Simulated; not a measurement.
# Al3Y3Ge2Ni, r2SCAN with spin-orbit coupling: a self-consistent calculation at fixed positions

Program: an electronic-structure code (development build), plane waves with its own PAW datasets. The cell is strained, with displaced atoms. It was generated, and needn't be a real material.

## Input

Lengths are in Å, energies in eV and positions fractional. Keys for the starting density, mixing and convergence are left out.

```yaml
crystal:
  lattice:
    - [7.247539, 0.000895, -0.159894]
    - [0.000895, 6.994478, 0.182135]
    - [-0.095652, 0.108957, 3.998413]
  atoms:
    - { symbol: Al, position: [0.227895, 0.000477, 0.467963] }
    - { symbol: Al, position: [0.778917, 0.768592, 0.476987] }
    - { symbol: Al, position: [0.001806, 0.222289, 0.518955] }
    - { symbol: "Y", position: [0.588363, 0.003849, 0.00256] }
    - { symbol: "Y", position: [0.395208, 0.397791, 0.006452] }
    - { symbol: "Y", position: [0.005257, 0.601553, 0.007277] }
    - { symbol: Ge, position: [0.326667, 0.664694, 0.51595] }
    - { symbol: Ge, position: [0.672087, 0.334857, 0.501085] }
    - { symbol: Ni, position: [0.992747, 0.994763, 0.003303] }
kpoints:
  mp_grid: { grid: [3, 3, 5], shift: [0.0, 0.5, 0.0] }
magnetization:
  noncollinear: true
  spin_orbit: true
scf:
  occupations: { method: fermi_dirac }
hamiltonian:
  pseudopotentials: { kind: paw_fr }
  xc: r2scan
basis:
  ecutwfc: 500
```

## Result

- Free energy: -27630.2961 eV per cell, -3070.0329 eV per atom (its zero depends on the PAW datasets)
- Energy extrapolated to zero smearing: -27630.1823 eV per cell
- Valence electrons: 88
- k-points at the start of the run: 23
- Spin: spinor wavefunctions, with every site's spin moment under 0.01 μB

Electrons near each atom are the smooth valence density's integral over a sphere (radii in Å: Al 1.40, Y 1.40, Ge 1.40, Ni 1.38). The spheres may overlap, only waves up to 11 Å⁻¹ are summed, and the values aren't ionic charges.

| Atom | Electrons |
|---|---|
| Al 1 | 2.20 |
| Al 2 | 2.02 |
| Al 3 | 2.20 |
| Y 4 | 8.87 |
| Y 5 | 8.99 |
| Y 6 | 8.93 |
| Ge 7 | 13.05 |
| Ge 8 | 12.96 |
| Ni 9 | 17.57 |

Long-wave Fourier components of the smooth valence density, as its integral over the cell times exp(-iG·r), in electrons:

| h k l | d, Å | Re | Im |
|---|---|---|---|
| 1 0 0 | 7.242 | 1.95 | -0.39 |
| 0 1 0 | 6.987 | 1.13 | 0.35 |
| 1 1 0 | 5.034 | 28.4 | 15.8 |
| 1 -1 0 | 5.023 | 0.37 | -0.33 |
| 0 0 1 | 3.991 | 10.0 | -0.12 |
| 2 0 0 | 3.621 | 12.4 | 1.33 |
| 1 0 -1 | 3.565 | 18.7 | 0.77 |
| 0 1 1 | 3.548 | 20.0 | -0.35 |
| 0 2 0 | 3.494 | 13.2 | 0.50 |
| 1 0 1 | 3.429 | 20.0 | -0.74 |
| 0 1 -1 | 3.389 | 21.0 | 1.14 |
| 1 -1 -1 | 3.237 | 21.2 | 0.92 |
| 2 1 0 | 3.218 | 4.66 | -6.66 |
| 2 -1 0 | 3.212 | 27.5 | -9.51 |

This state isn't known to be the ground state.
